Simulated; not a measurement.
# LiRb2F6Ga, PBE: a self-consistent calculation at fixed positions

Program: an electronic-structure code (development build), plane waves with its own PAW datasets. The cell is a known structure type with other elements put in, at an estimated volume. It was generated, and needn't be a real material.

## Input

Lengths are in Å, energies in eV and positions fractional. Keys for the starting density, mixing and convergence are left out.

```yaml
crystal:
  lattice:
    - [3.045381, 5.274752, 0.0]
    - [-3.045381, 5.274752, 0.0]
    - [0.0, 0.0, 4.957212]
  atoms:
    - { symbol: Li, position: [0.0, 0.0, 0.5] }
    - { symbol: Rb, position: [0.3333, 0.3333, 0.2699] }
    - { symbol: Rb, position: [0.6666, 0.6667, 0.7301] }
    - { symbol: F, position: [0.1388, 0.1392, 0.7618] }
    - { symbol: F, position: [0.722, 0.1388, 0.7618] }
    - { symbol: F, position: [0.1392, 0.722, 0.7618] }
    - { symbol: F, position: [0.278, 0.8608, 0.2382] }
    - { symbol: F, position: [0.8608, 0.8612, 0.2382] }
    - { symbol: F, position: [0.8612, 0.278, 0.2382] }
    - { symbol: Ga, position: [0.0, 0.0, 0.0] }
kpoints:
  mp_grid: { grid: [4, 4, 4], shift: [0.0, 0.0, 0.5] }
magnetization:
  spin_polarized: false
scf:
  occupations: { method: fermi_dirac, width: 0.0369 }
  lower_state_search: "off"
hamiltonian:
  pseudopotentials: { kind: paw }
  xc: pbe
basis:
  ecutwfc: 420
```

## Result

- Free energy: -15383.8246 eV per cell, -1538.3825 eV per atom (its zero depends on the PAW datasets)
- Energy extrapolated to zero smearing: -15383.8246 eV per cell
- Valence electrons: 76
- k-points at the start of the run: 20
- Spin: not polarised

Electrons near each atom are the smooth valence density's integral over a sphere (radii in Å: Li 1.40, Rb 1.40, F 0.96, Ga 1.40). The spheres may overlap, only waves up to 11 Å⁻¹ are summed, and the values aren't ionic charges.

| Atom | Electrons |
|---|---|
| Li 1 | 4.13 |
| Rb 2 | 7.47 |
| Rb 3 | 7.47 |
| F 4 | 6.74 |
| F 5 | 6.74 |
| F 6 | 6.74 |
| F 7 | 6.74 |
| F 8 | 6.74 |
| F 9 | 6.74 |
| Ga 10 | 13.57 |

Long-wave Fourier components of the smooth valence density, as the integral over the cell of the density times exp(-iG·r), in electrons:

| h k l | d, Å | Re | Im |
|---|---|---|---|
| 0 1 0 | 5.275 | 21.4 | 0.00 |
| 1 0 0 | 5.275 | 21.4 | 0.00 |
| 1 1 0 | 5.275 | 21.4 | 0.00 |
| 0 0 1 | 4.957 | 9.80 | 0.00 |
| 0 1 1 | 3.612 | 7.05 | 0.00 |
| 0 1 -1 | 3.612 | 11.5 | 0.00 |
| 1 0 1 | 3.612 | 7.05 | 0.00 |
| 1 0 -1 | 3.612 | 11.5 | 0.00 |
| 1 1 1 | 3.612 | 11.5 | 0.00 |
| 1 1 -1 | 3.612 | 7.05 | 0.00 |
| 1 -1 0 | 3.045 | 11.2 | 0.06 |
| 1 2 0 | 3.045 | 11.2 | 0.06 |
| 2 1 0 | 3.045 | 11.2 | -0.05 |
| 0 2 0 | 2.637 | -6.52 | 0.00 |

This state isn't known to be the ground state.
